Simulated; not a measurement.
# Pd12B4, PBE: a self-consistent calculation at fixed positions

Program: an electronic-structure code (development build), plane waves with its own PAW datasets. The cell is strained, with displaced atoms. It was generated, and needn't be a real material.

## Input

Lengths are in Å, energies in eV and positions fractional. Keys for the starting density, mixing and convergence are left out.

```yaml
crystal:
  lattice:
    - [5.456039, 0.000926, -0.000441]
    - [0.001282, 7.565991, -0.006832]
    - [-0.000391, -0.004376, 4.82341]
  atoms:
    - { symbol: Pd, position: [0.037402, 0.253522, 0.842223] }
    - { symbol: Pd, position: [0.491542, 0.745652, 0.33608] }
    - { symbol: Pd, position: [0.529408, 0.246582, 0.651561] }
    - { symbol: Pd, position: [0.930665, 0.755128, 0.152064] }
    - { symbol: B, position: [0.879556, 0.232784, 0.444362] }
    - { symbol: B, position: [0.62769, 0.744439, 0.956408] }
    - { symbol: B, position: [0.377893, 0.269766, 0.063846] }
    - { symbol: B, position: [0.09783, 0.77503, 0.575644] }
    - { symbol: Pd, position: [0.178554, 0.079338, 0.317568] }
    - { symbol: Pd, position: [0.336294, 0.920803, 0.859684] }
    - { symbol: Pd, position: [0.670942, 0.432635, 0.172143] }
    - { symbol: Pd, position: [0.823184, 0.57211, 0.658473] }
    - { symbol: Pd, position: [0.826468, 0.930592, 0.641906] }
    - { symbol: Pd, position: [0.693105, 0.056577, 0.175344] }
    - { symbol: Pd, position: [0.346721, 0.575903, 0.836272] }
    - { symbol: Pd, position: [0.191855, 0.434171, 0.299964] }
kpoints:
  mp_grid: { grid: [4, 3, 4], shift: [0.5, 0.0, 0.0] }
magnetization:
  spin_polarized: false
scf:
  occupations: { method: fermi_dirac }
  lower_state_search: "off"
hamiltonian:
  pseudopotentials: { kind: paw }
  xc: pbe
basis:
  ecutwfc: 420
```

## Result

- Free energy: -84299.8932 eV per cell, -5268.7433 eV per atom (its zero depends on the PAW datasets)
- Energy extrapolated to zero smearing: -84299.7827 eV per cell
- Valence electrons: 228
- k-points at the start of the run: 24
- Spin: not polarised

Electrons near each atom are the smooth valence density's integral over a sphere (radii in Å: Pd 1.40, B 1.15). The spheres may overlap, only waves up to 11 Å⁻¹ are summed, and the values aren't ionic charges.

| Atom | Electrons |
|---|---|
| Pd 1 | 17.52 |
| Pd 2 | 17.65 |
| Pd 3 | 17.49 |
| Pd 4 | 17.72 |
| B 5 | 3.02 |
| B 6 | 3.49 |
| B 7 | 3.19 |
| B 8 | 3.02 |
| Pd 9 | 17.59 |
| Pd 10 | 17.55 |
| Pd 11 | 17.60 |
| Pd 12 | 17.53 |
| Pd 13 | 17.73 |
| Pd 14 | 17.60 |
| Pd 15 | 17.58 |
| Pd 16 | 17.60 |

Long-wave Fourier components of the smooth valence density, as its integral over the cell times exp(-iG·r), in electrons:

| h k l | d, Å | Re | Im |
|---|---|---|---|
| 0 1 0 | 7.566 | 0.10 | 2.61 |
| 1 0 0 | 5.456 | -4.70 | 6.66 |
| 0 0 1 | 4.823 | 3.34 | -6.23 |
| 1 1 0 | 4.426 | -3.59 | -1.10 |
| 1 -1 0 | 4.425 | 12.2 | 5.34 |
| 0 1 -1 | 4.071 | -4.04 | 2.90 |
| 0 1 1 | 4.064 | 0.95 | 0.43 |
| 0 2 0 | 3.783 | 6.87 | 0.55 |
| 1 0 -1 | 3.614 | -2.79 | -6.50 |
| 1 0 1 | 3.613 | 1.83 | -6.44 |
| 1 1 -1 | 3.263 | 6.24 | -8.41 |
| 1 -1 1 | 3.262 | -6.53 | -3.88 |
| 1 1 1 | 3.259 | 9.43 | -1.17 |
| 1 -1 -1 | 3.259 | -13.1 | 10.0 |

This state isn't known to be the ground state.
